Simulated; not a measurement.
# NaCrSe2, a composed functional: a self-consistent calculation at fixed positions

Program: an electronic-structure code (development build), plane waves with its own PAW datasets. The cell is strained, with displaced atoms. It was generated, and needn't be a real material.

## Input

Lengths are in Å, energies in eV and positions fractional. Keys for the starting density, mixing and convergence are left out.

```yaml
crystal:
  lattice:
    - [1.892733, 3.272212, -0.011025]
    - [-1.903345, 3.278339, -0.00878]
    - [-0.000551, -2.204345, 6.921689]
  atoms:
    - { symbol: Na, position: [0.510316, 0.50023, 0.502413] }
    - { symbol: Cr, position: [0.994506, 0.010576, 0.994832], spin: 3.0 }
    - { symbol: Se, position: [0.265688, 0.257529, 0.796817] }
    - { symbol: Se, position: [0.724596, 0.742279, 0.209646] }
kpoints:
  mp_grid: { grid: [3, 3, 2], shift: [0, 0, 0] }
magnetization:
  spin_polarized: true
scf:
  occupations: { method: fermi_dirac }
hamiltonian:
  pseudopotentials: { kind: paw }
  xc: { preset: r2scan0, exx: 0.34 }
basis:
  ecutwfc: 500
```

## Result

The hybrid ran on the mesh above. Its free energy and density were then corrected to a 6×6×3 mesh, by adding the change that an r2SCAN run showed between the two meshes.

- Free energy: -15827.9917 eV per cell, -3956.9979 eV per atom (its zero depends on the PAW datasets)
- Valence electrons: 55
- k-points at the start of the run: 10
- Spin: collinear
- Total spin moment of the cell: about 3.0 μB

Electrons near each atom are the smooth valence density's integral over a sphere (radii in Å: Na 1.40, Cr 1.40, Se 1.40). The spheres may overlap, only waves up to 11 Å⁻¹ are summed, and the values aren't ionic charges. The spin moments are the program's own, from other spheres that don't overlap.

| Atom | Electrons | Spin moment, μB |
|---|---|---|
| Na 1 | 8.24 | -0.01 |
| Cr 2 | 12.98 | 3.14 |
| Se 3 | 15.21 | -0.15 |
| Se 4 | 15.16 | -0.17 |

Long-wave Fourier components of the smooth valence density, as the integral over the cell of the density times exp(-iG·r), in electrons:

| h k l | d, Å | Re | Im |
|---|---|---|---|
| 0 0 1 | 6.915 | 12.4 | 0.36 |
| 0 0 2 | 3.458 | -3.29 | 1.26 |
| 0 1 0 | 3.248 | 1.76 | -0.64 |
| 1 1 -1 | 3.238 | 0.64 | -0.37 |
| 1 0 0 | 3.237 | -0.07 | 0.68 |
| 0 1 -1 | 3.137 | -5.70 | -1.32 |
| 1 0 -1 | 3.131 | -5.96 | -1.46 |
| 1 1 0 | 3.118 | -5.84 | -1.45 |
| 1 1 -2 | 2.777 | 34.4 | 0.29 |
| 0 1 1 | 2.775 | 34.8 | -0.79 |
| 1 0 1 | 2.767 | 34.2 | 0.27 |
| 0 1 -2 | 2.580 | -7.33 | -1.67 |
| 1 0 -2 | 2.578 | -5.82 | -0.60 |
| 1 1 1 | 2.563 | -6.37 | 0.41 |

This state isn't known to be the ground state. The atoms' spin moments are those before the correction to the finer mesh.
